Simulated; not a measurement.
# Ti3K6Os, PBE: a self-consistent calculation at fixed positions

Program: an electronic-structure code (development build), plane waves with its own PAW datasets. The system is an isolated atom, molecule or cluster in a periodic box.

## Input

Lengths are in Å, energies in eV and positions fractional. Keys for the starting density, mixing and convergence are left out.

```yaml
crystal:
  lattice:
    - [15.322849, 0.0, 0.0]
    - [0.0, 15.322849, 0.0]
    - [0.0, 0.0, 15.322849]
  atoms:
    - { symbol: Ti, position: [0.373622872, 0.427021488, 0.5], spin: 1 }
    - { symbol: K, position: [0.500012638, 0.354064865, 0.347122515] }
    - { symbol: Os, position: [0.5, 0.5, 0.5], spin: 2 }
    - { symbol: Ti, position: [0.626377128, 0.427021488, 0.5], spin: 1 }
    - { symbol: K, position: [0.500012638, 0.354064865, 0.652877485] }
    - { symbol: K, position: [0.37363551, 0.572956623, 0.347122515] }
    - { symbol: Ti, position: [0.5, 0.645913246, 0.5], spin: 1 }
    - { symbol: K, position: [0.37363551, 0.572956623, 0.652877485] }
    - { symbol: K, position: [0.626389765, 0.572956623, 0.347122515] }
    - { symbol: K, position: [0.626389765, 0.572956623, 0.652877485] }
kpoints:
  mp_grid: { grid: [1, 1, 1], shift: [0.0, 0.0, 0.0] }
magnetization:
  spin_polarized: true
scf:
  occupations: { method: fermi_dirac, width: 0.0422 }
hamiltonian:
  pseudopotentials: { kind: paw }
  xc: pbe
basis:
  ecutwfc: 420
```

## Result

- Free energy: -28097.2961 eV per cell, -2809.7296 eV per atom (its zero depends on the PAW datasets)
- Energy extrapolated to zero smearing: -28097.2825 eV per cell
- Valence electrons: 106
- k-points at the start of the run: 1 (the crystal's symmetry wasn't imposed)
- Spin: collinear
- Total spin moment of the cell: about 6.0 μB

Electrons near each atom are the smooth valence density's integral over a sphere (radii in Å: Ti 1.40, K 1.40, Os 1.40). The spheres may overlap, only waves up to 11 Å⁻¹ are summed, and the values aren't ionic charges. The spin moments are the program's own, from other spheres that don't overlap.

| Atom | Electrons | Spin moment, μB |
|---|---|---|
| Ti 1 | 11.02 | 1.19 |
| K 2 | 7.87 | 0.03 |
| Os 3 | 15.37 | -0.20 |
| Ti 4 | 11.02 | 1.19 |
| K 5 | 7.87 | 0.03 |
| K 6 | 7.87 | 0.03 |
| Ti 7 | 11.02 | 1.19 |
| K 8 | 7.87 | 0.03 |
| K 9 | 7.87 | 0.03 |
| K 10 | 7.87 | 0.03 |

Long-wave Fourier components of the smooth valence density, as its integral over the cell times exp(-iG·r), in electrons:

| h k l | d, Å | Re | Im |
|---|---|---|---|
| 0 0 1 | 15.323 | -81.2 | 0.00 |
| 0 1 0 | 15.323 | -85.7 | 0.40 |
| 1 0 0 | 15.323 | -85.7 | 0.00 |
| 0 1 1 | 10.835 | 66.4 | 0.21 |
| 0 1 -1 | 10.835 | 66.4 | 0.21 |
| 1 0 1 | 10.835 | 66.4 | 0.00 |
| 1 0 -1 | 10.835 | 66.4 | 0.00 |
| 1 1 0 | 10.835 | 68.3 | 0.73 |
| 1 -1 0 | 10.835 | 68.3 | -0.73 |
| 1 1 1 | 8.847 | -53.6 | 0.39 |
| 1 1 -1 | 8.847 | -53.7 | 0.39 |
| 1 -1 1 | 8.847 | -53.6 | -0.39 |
| 1 -1 -1 | 8.847 | -53.7 | -0.39 |
| 0 0 2 | 7.661 | 31.8 | 0.00 |

This state isn't known to be the ground state.
